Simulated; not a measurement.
# YbCoOs5, r2SCAN: a self-consistent calculation at fixed positions

Program: an electronic-structure code (development build), plane waves with its own PAW datasets. The cell is a known structure type with other elements put in, at an estimated volume. It was generated, and needn't be a real material.

## Input

Lengths are in Å, energies in eV and positions fractional. Keys for the starting density, mixing and convergence are left out.

```yaml
crystal:
  lattice:
    - [3.962061, 0.0, 0.0]
    - [0.0, 3.962061, 0.0]
    - [0.0, 0.0, 6.361046]
  atoms:
    - { symbol: Yb, position: [0.0, 0.0, 0.0] }
    - { symbol: Co, position: [0.0, 0.0, 0.5] }
    - { symbol: Os, position: [0.5, 0.5, 0.0] }
    - { symbol: Os, position: [0.5, 0.0, 0.30735] }
    - { symbol: Os, position: [0.0, 0.5, 0.30735] }
    - { symbol: Os, position: [0.5, 0.0, 0.69265] }
    - { symbol: Os, position: [0.0, 0.5, 0.69265] }
kpoints:
  mp_grid: { grid: [5, 5, 3], shift: [0.5, 0.5, 0.0] }
magnetization:
  spin_polarized: false
scf:
  occupations: { method: fermi_dirac, width: 0.0279 }
  lower_state_search: standard
hamiltonian:
  pseudopotentials: { kind: paw }
  xc: r2scan
basis:
  ecutwfc: 500
```

## Result

- Free energy: -75919.9327 eV per cell, -10845.7047 eV per atom (its zero depends on the PAW datasets)
- Energy extrapolated to zero smearing: -75919.9175 eV per cell
- Valence electrons: 121
- k-points at the start of the run: 12
- Spin: not polarised

Electrons near each atom are the smooth valence density's integral over a sphere (radii in Å: Yb 1.40, Co 1.39, Os 1.40). The spheres may overlap, only waves up to 11 Å⁻¹ are summed, and the values aren't ionic charges.

| Atom | Electrons |
|---|---|
| Yb 1 | 22.75 |
| Co 2 | 18.50 |
| Os 3 | 15.05 |
| Os 4 | 15.25 |
| Os 5 | 15.25 |
| Os 6 | 15.25 |
| Os 7 | 15.25 |

Long-wave Fourier components of the smooth valence density, as its integral over the cell times exp(-iG·r), in electrons:

| h k l | d, Å | Re | Im |
|---|---|---|---|
| 0 0 1 | 6.361 | 0.24 | 0.00 |
| 0 1 0 | 3.962 | 21.7 | 0.00 |
| 1 0 0 | 3.962 | 21.7 | 0.00 |
| 0 1 1 | 3.363 | -5.91 | 0.00 |
| 0 1 -1 | 3.363 | -5.91 | 0.00 |
| 1 0 1 | 3.363 | -5.91 | 0.00 |
| 1 0 -1 | 3.363 | -5.91 | 0.00 |
| 0 0 2 | 3.180 | 10.8 | 0.00 |
| 1 1 0 | 2.802 | 2.57 | 0.00 |
| 1 -1 0 | 2.802 | 2.57 | 0.00 |
| 1 1 1 | 2.564 | 21.4 | 0.00 |
| 1 1 -1 | 2.564 | 21.4 | 0.00 |
| 1 -1 1 | 2.564 | 21.4 | 0.00 |
| 1 -1 -1 | 2.564 | 21.4 | 0.00 |

This state isn't known to be the ground state.
